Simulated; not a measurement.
# Ta2S4Sn2, PBE: a self-consistent calculation at fixed positions

Program: an electronic-structure code (development build), plane waves with its own PAW datasets. The cell is a slab in vacuum. It was generated, and needn't be a real material.

## Input

Lengths are in Å, energies in eV and positions fractional. Keys for the starting density, mixing and convergence are left out.

```yaml
crystal:
  lattice:
    - [3.328006, 0.0, 0.0]
    - [-0.011661, 18.052645, 0.0]
    - [0.0, 0.0, 20.98788982]
  atoms:
    - { symbol: Ta, position: [0.480414, 0.248971, 0.50458569] }
    - { symbol: Ta, position: [0.968237, 0.73813, 0.55114519] }
    - { symbol: S, position: [0.07204, 0.164288, 0.4615019] }
    - { symbol: S, position: [0.129046, 0.659577, 0.46147988] }
    - { symbol: S, position: [0.012481, 0.335834, 0.44885481] }
    - { symbol: S, position: [0.15647, 0.832206, 0.46113491] }
    - { symbol: Sn, position: [0.116024, 0.995558, 0.45323332] }
    - { symbol: Sn, position: [0.083838, 0.499554, 0.45361632] }
kpoints:
  mp_grid: { grid: [5, 1, 1], shift: [0.5, 0.0, 0.0] }
magnetization:
  spin_polarized: false
scf:
  occupations: { method: fermi_dirac }
hamiltonian:
  pseudopotentials: { kind: paw }
  xc: pbe
basis:
  ecutwfc: 420
efield:
  axis: 3
  dipole_correction: true
```

## Result

- Free energy: -35516.0452 eV per cell, -4439.5056 eV per atom (its zero depends on the PAW datasets)
- Energy extrapolated to zero smearing: -35515.9022 eV per cell
- Valence electrons: 78
- k-points at the start of the run: 3
- Spin: not polarised

Electrons near each atom are the smooth valence density's integral over a sphere (radii in Å: Ta 1.40, S 1.32, Sn 1.40). The spheres may overlap, only waves up to 11 Å⁻¹ are summed, and the values aren't ionic charges.

| Atom | Electrons |
|---|---|
| Ta 1 | 11.08 |
| Ta 2 | 10.75 |
| S 3 | 5.41 |
| S 4 | 5.16 |
| S 5 | 5.25 |
| S 6 | 5.05 |
| Sn 7 | 11.94 |
| Sn 8 | 11.94 |

Long-wave Fourier components of the smooth valence density, as its integral over the cell times exp(-iG·r), in electrons:

| h k l | d, Å | Re | Im |
|---|---|---|---|
| 0 0 1 | 20.988 | -74.1 | -9.74 |
| 0 1 0 | 18.053 | -1.13 | 0.30 |
| 0 1 1 | 13.686 | -2.82 | 0.20 |
| 0 1 -1 | 13.686 | 4.81 | 0.27 |
| 0 0 2 | 10.494 | 63.2 | 18.0 |
| 0 1 2 | 9.072 | 6.15 | -1.59 |
| 0 1 -2 | 9.072 | -7.45 | -1.77 |
| 0 2 0 | 9.026 | -8.16 | -1.35 |
| 0 2 1 | 8.292 | 9.17 | -7.17 |
| 0 2 -1 | 8.292 | 6.94 | 9.91 |
| 0 0 3 | 6.996 | -47.8 | -23.5 |
| 0 2 2 | 6.843 | -9.76 | 14.2 |
| 0 2 -2 | 6.843 | -5.84 | -17.1 |
| 0 1 3 | 6.523 | -8.25 | 3.51 |

This state isn't known to be the ground state.
